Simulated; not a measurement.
# Dy2Te6, PBE: a self-consistent calculation at fixed positions

Program: an electronic-structure code (development build), plane waves with its own PAW datasets. The cell is a known structure type with other elements put in, then strained and with its atoms displaced. It was generated, and needn't be a real material.

## Input

Lengths are in Å, energies in eV and positions fractional. Keys for the starting density, mixing and convergence are left out.

```yaml
crystal:
  lattice:
    - [4.31086, -0.005511, -0.042857]
    - [2.171712, -12.610288, -0.071425]
    - [0.042872, -0.016928, -4.340492]
  atoms:
    - { symbol: Dy, position: [0.342643, 0.355554, 0.190347] }
    - { symbol: Dy, position: [0.671504, 0.648992, 0.608761] }
    - { symbol: Te, position: [0.150905, 0.594614, 0.275777] }
    - { symbol: Te, position: [0.819136, 0.420252, 0.72843] }
    - { symbol: Te, position: [0.006071, 0.144206, 0.275486] }
    - { symbol: Te, position: [0.134491, 0.847757, 0.743512] }
    - { symbol: Te, position: [0.408563, 0.153772, 0.717484] }
    - { symbol: Te, position: [0.613717, 0.888801, 0.247763] }
kpoints:
  mp_grid: { grid: [4, 2, 4], shift: [0.0, 0.0, 0.5] }
magnetization:
  spin_polarized: false
scf:
  occupations: { method: fermi_dirac }
  lower_state_search: "off"
hamiltonian:
  pseudopotentials: { kind: paw }
  xc: pbe
basis:
  ecutwfc: 420
```

## Result

- Free energy: -63087.8591 eV per cell, -7885.9824 eV per atom (its zero depends on the PAW datasets)
- Energy extrapolated to zero smearing: -63087.0827 eV per cell
- Valence electrons: 136
- k-points at the start of the run: 16
- Spin: not polarised

Electrons near each atom are the smooth valence density's integral over a sphere (radii in Å: Dy 1.40, Te 1.40). The spheres may overlap, only waves up to 11 Å⁻¹ are summed, and the values aren't ionic charges.

| Atom | Electrons |
|---|---|
| Dy 1 | 17.87 |
| Dy 2 | 18.10 |
| Te 3 | 14.39 |
| Te 4 | 14.24 |
| Te 5 | 14.11 |
| Te 6 | 14.02 |
| Te 7 | 14.13 |
| Te 8 | 13.98 |

Long-wave Fourier components of the smooth valence density, as its integral over the cell times exp(-iG·r), in electrons:

| h k l | d, Å | Re | Im |
|---|---|---|---|
| 0 1 0 | 12.607 | -10.7 | -0.73 |
| 0 2 0 | 6.304 | -7.18 | -0.61 |
| 0 0 1 | 4.340 | -14.7 | -4.70 |
| 1 1 0 | 4.250 | -15.2 | -2.91 |
| 1 0 0 | 4.247 | -2.83 | -6.21 |
| 0 3 0 | 4.202 | -9.20 | 4.28 |
| 0 1 1 | 4.113 | -4.41 | -11.5 |
| 0 1 -1 | 4.094 | 12.2 | -10.7 |
| 1 2 0 | 3.839 | 7.27 | 0.90 |
| 1 -1 0 | 3.832 | 11.9 | -6.21 |
| 0 2 1 | 3.588 | 4.22 | 15.2 |
| 0 2 -1 | 3.562 | -0.35 | 23.6 |
| 1 3 0 | 3.280 | -11.7 | 3.77 |
| 1 -2 0 | 3.272 | 3.31 | 12.9 |

This state isn't known to be the ground state.
